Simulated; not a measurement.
# Y4Rh8, r2SCAN: a self-consistent calculation at fixed positions

Program: an electronic-structure code (development build), plane waves with its own PAW datasets. The cell is disordered. It was generated, and needn't be a real material.

## Input

Lengths are in Å, energies in eV and positions fractional. Keys for the starting density, mixing and convergence are left out.

```yaml
crystal:
  lattice:
    - [6.207298, 0.965083, 0.326489]
    - [-1.142979, 6.547854, -0.374647]
    - [0.349037, 0.055875, 5.298128]
  atoms:
    - { symbol: "Y", position: [0.446627, 0.936867, 0.565949] }
    - { symbol: "Y", position: [0.148643, 0.621499, 0.846288] }
    - { symbol: "Y", position: [0.0354, 0.255212, 0.538727] }
    - { symbol: "Y", position: [0.582404, 0.337781, 0.735156] }
    - { symbol: Rh, position: [0.756523, 0.6944, 0.69401] }
    - { symbol: Rh, position: [0.386903, 0.555792, 0.407891] }
    - { symbol: Rh, position: [0.653068, 0.741423, 0.143857] }
    - { symbol: Rh, position: [0.803803, 0.026276, 0.882458] }
    - { symbol: Rh, position: [0.71609, 0.37453, 0.235141] }
    - { symbol: Rh, position: [0.12137, 0.987692, 0.0907] }
    - { symbol: Rh, position: [0.999756, 0.699649, 0.326824] }
    - { symbol: Rh, position: [0.353907, 0.258623, 0.159326] }
kpoints:
  mp_grid: { grid: [3, 3, 4], shift: [0.0, 0.5, 0.5] }
magnetization:
  spin_polarized: false
scf:
  occupations: { method: cold, width: 0.0109 }
  lower_state_search: "off"
hamiltonian:
  pseudopotentials: { kind: paw }
  xc: r2scan
basis:
  ecutwfc: 500
```

## Result

- Free energy: -66759.5138 eV per cell, -5563.2928 eV per atom (its zero depends on the PAW datasets)
- Energy extrapolated to zero smearing: -66759.5136 eV per cell
- Valence electrons: 180
- k-points at the start of the run: 18
- Spin: not polarised

Electrons near each atom are the smooth valence density's integral over a sphere (radii in Å: Y 1.40, Rh 1.40). The spheres may overlap, only waves up to 11 Å⁻¹ are summed, and the values aren't ionic charges.

| Atom | Electrons |
|---|---|
| Y 1 | 9.06 |
| Y 2 | 9.18 |
| Y 3 | 9.08 |
| Y 4 | 9.36 |
| Rh 5 | 16.77 |
| Rh 6 | 16.82 |
| Rh 7 | 16.58 |
| Rh 8 | 16.56 |
| Rh 9 | 16.49 |
| Rh 10 | 16.55 |
| Rh 11 | 16.57 |
| Rh 12 | 16.70 |

Long-wave Fourier components of the smooth valence density, as its integral over the cell times exp(-iG·r), in electrons:

| h k l | d, Å | Re | Im |
|---|---|---|---|
| 0 1 0 | 6.646 | -9.82 | 15.0 |
| 1 0 0 | 6.245 | -3.00 | 16.7 |
| 0 0 1 | 5.265 | 5.54 | -22.9 |
| 1 -1 0 | 4.585 | 29.0 | -13.4 |
| 1 1 0 | 4.518 | 3.23 | 9.01 |
| 1 0 1 | 4.280 | -9.06 | 10.4 |
| 0 1 -1 | 4.242 | 28.4 | -19.8 |
| 0 1 1 | 4.021 | 20.9 | 5.98 |
| 1 0 -1 | 3.811 | 21.0 | 2.50 |
| 1 -1 1 | 3.692 | -6.77 | -16.4 |
| 1 1 1 | 3.512 | -1.97 | -0.18 |
| 1 1 -1 | 3.351 | 9.60 | 10.6 |
| 0 2 0 | 3.323 | -14.2 | -8.26 |
| 1 -1 -1 | 3.263 | 31.7 | 2.32 |

This state isn't known to be the ground state.
